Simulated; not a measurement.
# Bi4S4Br4, r2SCAN: a self-consistent calculation at fixed positions

Program: an electronic-structure code (development build), plane waves with its own PAW datasets. The cell is strained, with displaced atoms. It was generated, and needn't be a real material.

## Input

Lengths are in Å, energies in eV and positions fractional. Keys for the starting density, mixing and convergence are left out.

```yaml
crystal:
  lattice:
    - [7.902481, -0.000897, -0.081657]
    - [-0.001084, 9.98591, -0.131032]
    - [-0.040829, -0.054169, 3.961494]
  atoms:
    - { symbol: Bi, position: [0.136229, 0.134803, 0.187181] }
    - { symbol: Bi, position: [0.874512, 0.869388, 0.7423] }
    - { symbol: Bi, position: [0.666912, 0.357818, 0.24897] }
    - { symbol: Bi, position: [0.360995, 0.607978, 0.806732] }
    - { symbol: S, position: [0.794472, 0.026205, 0.22972] }
    - { symbol: S, position: [0.215758, 0.973158, 0.729909] }
    - { symbol: S, position: [0.274843, 0.469733, 0.286108] }
    - { symbol: S, position: [0.702752, 0.540507, 0.718247] }
    - { symbol: Br, position: [0.499788, 0.82001, 0.224002] }
    - { symbol: Br, position: [0.51445, 0.19311, 0.745277] }
    - { symbol: Br, position: [0.977636, 0.675976, 0.223368] }
    - { symbol: Br, position: [0.013681, 0.315305, 0.742034] }
kpoints:
  mp_grid: { grid: [3, 2, 5], shift: [0.5, 0.5, 0.0] }
magnetization:
  spin_polarized: false
scf:
  occupations: { method: cold, width: 0.0105 }
  lower_state_search: "off"
hamiltonian:
  pseudopotentials: { kind: paw }
  xc: r2scan
total_charge: 2
basis:
  ecutwfc: 500
```

## Result

- Free energy: -64456.7871 eV per cell, -5371.3989 eV per atom (its zero depends on the PAW datasets)
- Energy extrapolated to zero smearing: -64456.7869 eV per cell
- Valence electrons: 110
- k-points at the start of the run: 15
- Spin: not polarised

Electrons near each atom are the smooth valence density's integral over a sphere (radii in Å: Bi 1.40, S 1.32, Br 1.40). The spheres may overlap, only waves up to 11 Å⁻¹ are summed, and the values aren't ionic charges.

| Atom | Electrons |
|---|---|
| Bi 1 | 12.61 |
| Bi 2 | 12.57 |
| Bi 3 | 12.51 |
| Bi 4 | 12.62 |
| S 5 | 5.19 |
| S 6 | 5.18 |
| S 7 | 5.23 |
| S 8 | 5.16 |
| Br 9 | 5.94 |
| Br 10 | 6.03 |
| Br 11 | 6.00 |
| Br 12 | 6.06 |

Long-wave Fourier components of the smooth valence density, as its integral over the cell times exp(-iG·r), in electrons:

| h k l | d, Å | Re | Im |
|---|---|---|---|
| 0 1 0 | 9.983 | -1.16 | -2.30 |
| 1 0 0 | 7.901 | 3.04 | 1.37 |
| 1 -1 0 | 6.197 | 17.0 | 0.73 |
| 1 1 0 | 6.194 | 16.4 | 0.39 |
| 0 2 0 | 4.992 | 0.59 | -0.23 |
| 1 -2 0 | 4.221 | 23.7 | -5.37 |
| 1 2 0 | 4.219 | -25.4 | -2.50 |
| 0 0 1 | 3.960 | 6.32 | 0.27 |
| 2 0 0 | 3.951 | -4.66 | 0.38 |
| 0 1 -1 | 3.715 | 15.6 | 0.65 |
| 2 -1 0 | 3.674 | 30.1 | -4.32 |
| 2 1 0 | 3.673 | -23.8 | 2.13 |
| 0 1 1 | 3.647 | -13.6 | -0.14 |
| 1 0 -1 | 3.570 | -1.97 | -3.59 |

This state isn't known to be the ground state.
